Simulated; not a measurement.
# NO2Cu, B3LYP5: a self-consistent calculation at fixed positions

Program: an electronic-structure code (development build), plane waves with its own PAW datasets. The system is an isolated atom, molecule or cluster in a periodic box.

## Input

Lengths are in Å, energies in eV and positions fractional. Keys for the starting density, mixing and convergence are left out.

```yaml
crystal:
  lattice:
    - [13.972306, 0.0, 0.0]
    - [0.0, 12.872028, 0.0]
    - [0.0, 0.0, 14.496556]
  atoms:
    - { symbol: "N", position: [0.485145946, 0.484188381, 0.522328743] }
    - { symbol: O, position: [0.572868198, 0.469174598, 0.534516117] }
    - { symbol: O, position: [0.443523557, 0.463642269, 0.588314894] }
    - { symbol: Cu, position: [0.427131802, 0.536357731, 0.411685106], spin: 1 }
kpoints:
  mp_grid: { grid: [1, 1, 1], shift: [0, 0, 0] }
magnetization:
  spin_polarized: true
scf:
  occupations: { method: gaussian, width: 0.0835 }
hamiltonian:
  pseudopotentials: { kind: paw }
  xc: b3lyp5
basis:
  ecutwfc: 420
```

## Result

- Free energy: -8144.1463 eV per cell, -2036.0366 eV per atom (its zero depends on the PAW datasets)
- Valence electrons: 36
- k-points at the start of the run: 1
- Spin: collinear, with every site's spin moment under 0.01 μB

Electrons near each atom are the smooth valence density's integral over a sphere (radii in Å: N 1.02, O 0.95, Cu 1.40). The spheres may overlap, only waves up to 11 Å⁻¹ are summed, and the values aren't ionic charges.

| Atom | Electrons |
|---|---|
| N 1 | 6.47 |
| O 2 | 5.94 |
| O 3 | 6.18 |
| Cu 4 | 18.21 |

Long-wave Fourier components of the smooth valence density, as its integral over the cell times exp(-iG·r), in electrons:

| h k l | d, Å | Re | Im |
|---|---|---|---|
| 0 0 1 | 14.497 | -31.6 | -4.40 |
| 1 0 0 | 13.972 | -32.5 | -7.89 |
| 0 1 0 | 12.872 | -34.6 | 1.07 |
| 1 0 1 | 10.060 | 25.0 | 10.1 |
| 1 0 -1 | 10.060 | 32.1 | 2.62 |
| 0 1 1 | 9.625 | 33.5 | 3.52 |
| 0 1 -1 | 9.625 | 27.2 | -4.96 |
| 1 1 0 | 9.467 | 33.0 | 6.70 |
| 1 -1 0 | 9.467 | 29.4 | 8.45 |
| 1 1 1 | 7.926 | -28.4 | -10.2 |
| 1 1 -1 | 7.926 | -29.6 | -0.85 |
| 1 -1 1 | 7.926 | -19.6 | -9.24 |
| 1 -1 -1 | 7.926 | -32.2 | -4.13 |
| 0 0 2 | 7.248 | 20.2 | 6.94 |

This state isn't known to be the ground state.
